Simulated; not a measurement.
# Ir2LuSi2, PBE: a self-consistent calculation at fixed positions

Program: an electronic-structure code (development build), plane waves with its own PAW datasets. The cell is a known structure type with other elements put in, at an estimated volume. It was generated, and needn't be a real material.

## Input

Lengths are in Å, energies in eV and positions fractional. Keys for the starting density, mixing and convergence are left out.

```yaml
crystal:
  lattice:
    - [0.0, 4.093172, 0.0]
    - [4.093172, 0.0, 0.0]
    - [2.046586, 2.046586, -4.755876]
  atoms:
    - { symbol: Ir, position: [0.75, 0.25, 0.5] }
    - { symbol: Ir, position: [0.25, 0.75, 0.5] }
    - { symbol: Lu, position: [0.0, 0.0, 0.0] }
    - { symbol: Si, position: [0.375, 0.375, 0.25] }
    - { symbol: Si, position: [0.625, 0.625, 0.75] }
kpoints:
  mp_grid: { grid: [5, 5, 4], shift: [0.5, 0.5, 0.0] }
magnetization:
  spin_polarized: false
scf:
  occupations: { method: gaussian, width: 0.0657 }
  lower_state_search: "off"
hamiltonian:
  pseudopotentials: { kind: paw }
  xc: pbe
basis:
  ecutwfc: 420
```

## Result

- Free energy: -39879.6408 eV per cell, -7975.9282 eV per atom (its zero depends on the PAW datasets)
- Energy extrapolated to zero smearing: -39879.6388 eV per cell
- Valence electrons: 67
- k-points at the start of the run: 33
- Spin: not polarised

Electrons near each atom are the smooth valence density's integral over a sphere (radii in Å: Ir 1.40, Lu 1.40, Si 1.40). The spheres may overlap, only waves up to 11 Å⁻¹ are summed, and the values aren't ionic charges.

| Atom | Electrons |
|---|---|
| Ir 1 | 16.37 |
| Ir 2 | 16.37 |
| Lu 3 | 22.85 |
| Si 4 | 4.23 |
| Si 5 | 4.23 |

Long-wave Fourier components of the smooth valence density, as the integral over the cell of the density times exp(-iG·r), in electrons:

| h k l | d, Å | Re | Im |
|---|---|---|---|
| 0 0 1 | 4.756 | -6.12 | 0.00 |
| 0 1 0 | 3.760 | 16.7 | 0.00 |
| 0 1 1 | 3.760 | 16.7 | 0.00 |
| 1 0 0 | 3.760 | 16.7 | 0.00 |
| 1 0 1 | 3.760 | 16.7 | 0.00 |
| 1 1 1 | 2.894 | -0.54 | 0.00 |
| 1 -1 0 | 2.894 | -0.54 | 0.00 |
| 0 1 2 | 2.507 | 16.0 | 0.00 |
| 0 1 -1 | 2.507 | 16.0 | 0.00 |
| 1 0 2 | 2.507 | 16.0 | 0.00 |
| 1 0 -1 | 2.507 | 16.0 | 0.00 |
| 1 1 0 | 2.472 | 30.9 | 0.00 |
| 1 1 2 | 2.472 | 31.0 | 0.00 |
| 1 -1 1 | 2.472 | 31.0 | 0.00 |

This state isn't known to be the ground state.
